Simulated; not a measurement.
# Ba2Ti2O6, r2SCAN: a self-consistent calculation at fixed positions

Program: an electronic-structure code (development build), plane waves with its own PAW datasets. The cell matches entry 9014627 of the Crystallography Open Database, at 1.007 times its volume per atom.

## Input

Lengths are in Å, energies in eV and positions fractional. Keys for the starting density, mixing and convergence are left out.

```yaml
crystal:
  lattice:
    - [-3.99020427, 0.0, 0.0]
    - [0.0, -5.68468282, 5.70412962]
    - [0.0, 2.84234141, 2.85206481]
  atoms:
    - { symbol: Ba, position: [0.0, 0.0, 0.0] }
    - { symbol: Ba, position: [0.0, 0.5, 0.0] }
    - { symbol: Ti, position: [0.5, 0.25715, 0.5143] }
    - { symbol: Ti, position: [0.5, 0.75715, 0.5143] }
    - { symbol: O, position: [0.0, 0.2445, 0.489] }
    - { symbol: O, position: [0.0, 0.7445, 0.489] }
    - { symbol: O, position: [0.5, 0.496115, 0.50443] }
    - { symbol: O, position: [0.5, 0.996115, 0.50443] }
    - { symbol: O, position: [0.5, 0.252215, 0.99223] }
    - { symbol: O, position: [0.5, 0.752215, 0.99223] }
kpoints:
  mp_grid: { grid: [5, 3, 5], shift: [0.0, 0.5, 0.0] }
magnetization:
  spin_polarized: true
scf:
  occupations: { method: gaussian, width: 0.0985 }
hamiltonian:
  pseudopotentials: { kind: paw }
  xc: r2scan
basis:
  ecutwfc: 500
```

## Result

- Free energy: -20367.5931 eV per cell, -2036.7593 eV per atom (its zero depends on the PAW datasets)
- Energy extrapolated to zero smearing: -20367.5931 eV per cell
- Valence electrons: 80
- k-points at the start of the run: 24
- Spin: collinear, with every site's spin moment under 0.01 μB

Electrons near each atom are the smooth valence density's integral over a sphere (radii in Å: Ba 1.40, Ti 1.40, O 0.95). The spheres may overlap, only waves up to 11 Å⁻¹ are summed, and the values aren't ionic charges.

| Atom | Electrons |
|---|---|
| Ba 1 | 7.44 |
| Ba 2 | 7.44 |
| Ti 3 | 11.65 |
| Ti 4 | 11.65 |
| O 5 | 5.74 |
| O 6 | 5.74 |
| O 7 | 5.74 |
| O 8 | 5.74 |
| O 9 | 5.74 |
| O 10 | 5.74 |

Long-wave Fourier components of the smooth valence density, as its integral over the cell times exp(-iG·r), in electrons:

| h k l | d, Å | Re | Im |
|---|---|---|---|
| 0 0 1 | 4.027 | -17.0 | 1.66 |
| 0 2 0 | 4.027 | -17.0 | 1.66 |
| 1 0 0 | 3.990 | -17.0 | 0.00 |
| 0 2 1 | 2.852 | 10.8 | -1.68 |
| 0 2 -1 | 2.842 | 11.1 | 0.00 |
| 1 0 1 | 2.834 | 10.9 | -2.54 |
| 1 0 -1 | 2.834 | 10.9 | 2.54 |
| 1 2 0 | 2.834 | 10.9 | -2.54 |
| 1 -2 0 | 2.834 | 10.9 | 2.54 |
| 1 2 1 | 2.320 | 14.4 | 3.41 |
| 1 -2 -1 | 2.320 | 14.4 | -3.41 |
| 1 2 -1 | 2.315 | 14.2 | 0.00 |
| 1 -2 1 | 2.315 | 14.2 | 0.00 |
| 0 0 2 | 2.013 | 29.7 | -0.57 |

This state isn't known to be the ground state.
